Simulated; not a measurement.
# F12Sb2Ba, PBE: a self-consistent calculation at fixed positions

Program: an electronic-structure code (development build), plane waves with its own PAW datasets. The cell is disordered. It was generated, and needn't be a real material.

## Input

Lengths are in Å, energies in eV and positions fractional. Keys for the starting density, mixing and convergence are left out.

```yaml
crystal:
  lattice:
    - [6.63323, -0.427627, -0.362276]
    - [0.827059, 5.638133, -0.518047]
    - [-0.302165, -0.2402, 5.165562]
  atoms:
    - { symbol: F, position: [0.200293, 0.255424, 0.611273] }
    - { symbol: Sb, position: [0.348606, 0.15248, 0.194412] }
    - { symbol: Sb, position: [0.714605, 0.314184, 0.629658] }
    - { symbol: F, position: [0.418761, 0.021226, 0.625382] }
    - { symbol: F, position: [0.671893, 0.9337, 0.350317] }
    - { symbol: F, position: [0.685589, 0.042463, 0.950588] }
    - { symbol: F, position: [0.482094, 0.725254, 0.202416] }
    - { symbol: F, position: [0.598806, 0.741999, 0.574826] }
    - { symbol: F, position: [0.405685, 0.528915, 0.468652] }
    - { symbol: F, position: [0.228705, 0.618481, 0.198075] }
    - { symbol: F, position: [0.485399, 0.831775, 0.884762] }
    - { symbol: F, position: [0.501082, 0.44154, 0.985715] }
    - { symbol: F, position: [0.066467, 0.306565, 0.909654] }
    - { symbol: Ba, position: [0.044632, 0.791212, 0.700286] }
    - { symbol: F, position: [0.977087, 0.37586, 0.237502] }
kpoints:
  mp_grid: { grid: [3, 3, 4], shift: [0.0, 0.5, 0.0] }
magnetization:
  spin_polarized: false
scf:
  occupations: { method: fermi_dirac }
  lower_state_search: "off"
hamiltonian:
  pseudopotentials: { kind: paw }
  xc: pbe
basis:
  ecutwfc: 420
```

## Result

- Free energy: -28595.0431 eV per cell, -1906.3362 eV per atom (its zero depends on the PAW datasets)
- Energy extrapolated to zero smearing: -28594.8631 eV per cell
- Valence electrons: 124
- k-points at the start of the run: 19
- Spin: not polarised

Electrons near each atom are the smooth valence density's integral over a sphere (radii in Å: F 0.96, Sb 1.40, Ba 1.40). The spheres may overlap, only waves up to 11 Å⁻¹ are summed, and the values aren't ionic charges.

| Atom | Electrons |
|---|---|
| F 1 | 6.62 |
| Sb 2 | 12.55 |
| Sb 3 | 12.56 |
| F 4 | 6.64 |
| F 5 | 6.62 |
| F 6 | 6.64 |
| F 7 | 6.54 |
| F 8 | 6.61 |
| F 9 | 6.65 |
| F 10 | 6.62 |
| F 11 | 6.59 |
| F 12 | 6.62 |
| F 13 | 6.61 |
| Ba 14 | 7.27 |
| F 15 | 6.58 |

Long-wave Fourier components of the smooth valence density, as the integral over the cell of the density times exp(-iG·r), in electrons:

| h k l | d, Å | Re | Im |
|---|---|---|---|
| 1 0 0 | 6.600 | -29.8 | -7.09 |
| 0 1 0 | 5.648 | 0.03 | -10.1 |
| 0 0 1 | 5.101 | -4.01 | 0.34 |
| 1 1 0 | 4.450 | -12.1 | -7.39 |
| 1 0 -1 | 4.243 | 14.0 | -9.35 |
| 1 -1 0 | 4.148 | -7.33 | 19.4 |
| 0 1 -1 | 4.072 | -2.06 | -7.26 |
| 1 0 1 | 3.857 | -9.36 | -1.39 |
| 1 1 -1 | 3.686 | -5.59 | -5.41 |
| 0 1 1 | 3.552 | 5.61 | 2.60 |
| 2 0 0 | 3.300 | 7.29 | -6.57 |
| 1 -1 1 | 3.280 | 5.37 | 4.24 |
| 1 -1 -1 | 3.160 | -12.0 | 5.94 |
| 1 1 1 | 3.097 | 3.42 | 8.85 |

This state isn't known to be the ground state.
